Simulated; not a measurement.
# Th4Se8, r2SCAN: a self-consistent calculation at fixed positions

Program: an electronic-structure code (development build), plane waves with its own PAW datasets. The cell is a known structure type with other elements put in, at an estimated volume, with no exact symmetry. It was generated, and needn't be a real material.

## Input

Lengths are in Å, energies in eV and positions fractional. Keys for the starting density, mixing and convergence are left out.

```yaml
crystal:
  lattice:
    - [8.91298304, -0.0254742, -0.04738328]
    - [-0.02147171, 7.61372866, 0.01783451]
    - [-0.02346308, 0.01047817, 4.36112864]
  atoms:
    - { symbol: Th, position: [0.1232, 0.251055, 0.29174] }
    - { symbol: Th, position: [0.871016, 0.765715, 0.743163] }
    - { symbol: Th, position: [0.620697, 0.252649, 0.766895] }
    - { symbol: Th, position: [0.369695, 0.756496, 0.259579] }
    - { symbol: Se, position: [0.054302, 0.845418, 0.243813] }
    - { symbol: Se, position: [0.931258, 0.152047, 0.757762] }
    - { symbol: Se, position: [0.566158, 0.636827, 0.719664] }
    - { symbol: Se, position: [0.439619, 0.357287, 0.244678] }
    - { symbol: Se, position: [0.82883, 0.453636, 0.264185] }
    - { symbol: Se, position: [0.181414, 0.557662, 0.764483] }
    - { symbol: Se, position: [0.319587, 0.017675, 0.747624] }
    - { symbol: Se, position: [0.677845, 0.963295, 0.264294] }
kpoints:
  mp_grid: { grid: [2, 3, 4], shift: [0.0, 0.5, 0.0] }
magnetization:
  spin_polarized: false
scf:
  occupations: { method: fermi_dirac }
  lower_state_search: "off"
hamiltonian:
  pseudopotentials: { kind: paw }
  xc: r2scan
basis:
  ecutwfc: 500
```

## Result

- Free energy: -96826.5520 eV per cell, -8068.8793 eV per atom (its zero depends on the PAW datasets)
- Energy extrapolated to zero smearing: -96826.5503 eV per cell
- Valence electrons: 176
- k-points at the start of the run: 14
- Spin: not polarised

Electrons near each atom are the smooth valence density's integral over a sphere (radii in Å: Th 1.40, Se 1.40). The spheres may overlap, only waves up to 11 Å⁻¹ are summed, and the values aren't ionic charges.

| Atom | Electrons |
|---|---|
| Th 1 | 8.44 |
| Th 2 | 8.50 |
| Th 3 | 8.48 |
| Th 4 | 8.49 |
| Se 5 | 15.36 |
| Se 6 | 15.33 |
| Se 7 | 15.31 |
| Se 8 | 15.33 |
| Se 9 | 15.12 |
| Se 10 | 15.13 |
| Se 11 | 15.18 |
| Se 12 | 15.15 |

Long-wave Fourier components of the smooth valence density, as the integral over the cell of the density times exp(-iG·r), in electrons:

| h k l | d, Å | Re | Im |
|---|---|---|---|
| 1 0 0 | 8.912 | 0.53 | 1.10 |
| 0 1 0 | 7.614 | 0.18 | 2.54 |
| 1 -1 0 | 5.805 | 3.99 | -0.20 |
| 1 1 0 | 5.773 | 12.3 | 0.84 |
| 2 0 0 | 4.456 | 4.82 | 1.84 |
| 0 0 1 | 4.361 | -4.00 | 0.01 |
| 1 0 -1 | 3.934 | -7.90 | -1.50 |
| 1 0 1 | 3.901 | 11.7 | -3.22 |
| 2 -1 0 | 3.855 | -17.5 | 3.69 |
| 2 1 0 | 3.837 | 13.0 | -0.79 |
| 0 2 0 | 3.807 | 7.47 | 2.95 |
| 0 1 1 | 3.792 | -1.56 | -0.68 |
| 0 1 -1 | 3.776 | 2.72 | -2.24 |
| 1 -2 0 | 3.508 | -1.63 | 0.71 |

This state isn't known to be the ground state.
